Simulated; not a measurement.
# Ru2Pd2Dy2, HSE06: a self-consistent calculation at fixed positions

Program: an electronic-structure code (development build), plane waves with its own PAW datasets. The cell is a known structure type with other elements put in, at an estimated volume. It was generated, and needn't be a real material.

## Input

Lengths are in Å, energies in eV and positions fractional. Keys for the starting density, mixing and convergence are left out.

```yaml
crystal:
  lattice:
    - [4.129411, 0.0, 0.0]
    - [0.0, 4.129411, 0.0]
    - [0.0, 0.0, 6.517207]
  atoms:
    - { symbol: Ru, position: [0.75, 0.25, 0.0] }
    - { symbol: Ru, position: [0.25, 0.75, 0.0] }
    - { symbol: Pd, position: [0.25, 0.25, 0.175] }
    - { symbol: Pd, position: [0.75, 0.75, 0.825] }
    - { symbol: Dy, position: [0.25, 0.25, 0.679] }
    - { symbol: Dy, position: [0.75, 0.75, 0.321] }
kpoints:
  mp_grid: { grid: [3, 3, 2], shift: [0, 0, 0] }
magnetization:
  spin_polarized: false
scf:
  occupations: { method: fermi_dirac }
hamiltonian:
  pseudopotentials: { kind: paw }
  xc: hse06
basis:
  ecutwfc: 420
```

## Result

The hybrid ran on the mesh above. Its free energy and density were then corrected to a 4×4×3 mesh, by adding the change that a PBE run showed between the two meshes.

- Free energy: -46909.2657 eV per cell, -7818.2109 eV per atom (its zero depends on the PAW datasets)
- Valence electrons: 108
- k-points at the start of the run: 6
- Spin: not polarised

Electrons near each atom are the smooth valence density's integral over a sphere (radii in Å: Ru 1.40, Pd 1.40, Dy 1.40). The spheres may overlap, only waves up to 11 Å⁻¹ are summed, and the values aren't ionic charges.

| Atom | Electrons |
|---|---|
| Ru 1 | 15.77 |
| Ru 2 | 15.77 |
| Pd 3 | 18.06 |
| Pd 4 | 18.06 |
| Dy 5 | 17.99 |
| Dy 6 | 17.99 |

Long-wave Fourier components of the smooth valence density, as its integral over the cell times exp(-iG·r), in electrons:

| h k l | d, Å | Re | Im |
|---|---|---|---|
| 0 0 1 | 6.517 | 28.1 | 0.00 |
| 0 1 1 | 3.488 | 2.16 | 0.00 |
| 0 1 -1 | 3.488 | -2.16 | 0.00 |
| 1 0 1 | 3.488 | 2.16 | 0.00 |
| 1 0 -1 | 3.488 | -2.16 | 0.00 |
| 0 0 2 | 3.259 | -10.9 | 0.00 |
| 1 1 0 | 2.920 | -28.9 | 0.00 |
| 1 -1 0 | 2.920 | 28.9 | 0.00 |
| 1 1 1 | 2.665 | 17.7 | 0.00 |
| 1 1 -1 | 2.665 | 17.7 | 0.00 |
| 1 -1 1 | 2.665 | -17.7 | 0.00 |
| 1 -1 -1 | 2.665 | -17.7 | 0.00 |
| 0 1 2 | 2.558 | -33.8 | 0.00 |
| 0 1 -2 | 2.558 | 33.8 | 0.00 |

This state isn't known to be the ground state.
